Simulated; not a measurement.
# Cr2Cl6, PBE +U: a self-consistent calculation at fixed positions

Program: an electronic-structure code (development build), plane waves with its own PAW datasets. The cell is a known structure type with other elements put in, at an estimated volume. It was generated, and needn't be a real material.

## Input

Lengths are in Å, energies in eV and positions fractional. Keys for the starting density, mixing and convergence are left out.

```yaml
crystal:
  lattice:
    - [6.278973, 0.0, 0.0]
    - [-3.1394865, 5.43775441, 0.0]
    - [-3.1394865, 1.8125848, 5.69966113]
  atoms:
    - { symbol: Cr, position: [0.0, 0.0, 0.0] }
    - { symbol: Cr, position: [0.5, 0.5, 0.5] }
    - { symbol: Cl, position: [0.8838, 0.75, 0.75] }
    - { symbol: Cl, position: [0.25, 0.3838, 0.75] }
    - { symbol: Cl, position: [0.6162, 0.1162, 0.75] }
    - { symbol: Cl, position: [0.1162, 0.25, 0.25] }
    - { symbol: Cl, position: [0.75, 0.6162, 0.25] }
    - { symbol: Cl, position: [0.3838, 0.8838, 0.25] }
kpoints:
  mp_grid: { grid: [4, 4, 3], shift: [0.0, 0.0, 0.0] }
magnetization:
  spin_polarized: false
scf:
  occupations: { method: fermi_dirac }
hamiltonian:
  pseudopotentials: { kind: paw }
  xc: pbe
  hubbard:
    projectors: all-electron-ortho-atomic
    sites: [{ species: Cr, l: d, u_eff: 6.3 }]
basis:
  ecutwfc: 420
```

## Result

- Free energy: -13226.9136 eV per cell, -1653.3642 eV per atom (its zero depends on the PAW datasets)
- Energy extrapolated to zero smearing: -13226.7861 eV per cell
- Valence electrons: 70
- k-points at the start of the run: 17
- Spin: not polarised

Electrons near each atom are the smooth valence density's integral over a sphere (radii in Å: Cr 1.40, Cl 1.28). The spheres may overlap, only waves up to 11 Å⁻¹ are summed, and the values aren't ionic charges.

| Atom | Electrons |
|---|---|
| Cr 1 | 12.93 |
| Cr 2 | 12.93 |
| Cl 3 | 6.18 |
| Cl 4 | 6.18 |
| Cl 5 | 6.17 |
| Cl 6 | 6.18 |
| Cl 7 | 6.18 |
| Cl 8 | 6.17 |

Eigenvalues of the Hubbard occupation matrices (for one spin):

- Cr 1 3d: 0.06 0.15 0.20 0.85 0.98
- Cr 2 3d: 0.06 0.15 0.20 0.85 0.98

Long-wave Fourier components of the smooth valence density, as its integral over the cell times exp(-iG·r), in electrons:

| h k l | d, Å | Re | Im |
|---|---|---|---|
| 0 1 1 | 4.588 | 25.9 | 0.00 |
| 1 0 -1 | 4.588 | 25.9 | 0.00 |
| 1 -1 0 | 4.588 | 26.0 | 0.00 |
| 1 0 1 | 3.361 | 17.0 | 0.00 |
| 1 -1 -2 | 3.361 | 16.9 | 0.00 |
| 0 1 -1 | 3.361 | 17.0 | 0.00 |
| 1 1 0 | 3.139 | 8.23 | 0.00 |
| 1 -2 -1 | 3.139 | 8.20 | 0.00 |
| 2 -1 -1 | 3.139 | 8.20 | 0.00 |
| 0 0 2 | 2.850 | -1.42 | 0.00 |
| 1 1 1 | 2.750 | -15.0 | 0.00 |
| 1 1 -1 | 2.750 | 15.0 | 0.00 |
| 1 -2 0 | 2.750 | -15.0 | 0.00 |
| 1 -2 -2 | 2.750 | 15.1 | 0.00 |

This state isn't known to be the ground state.
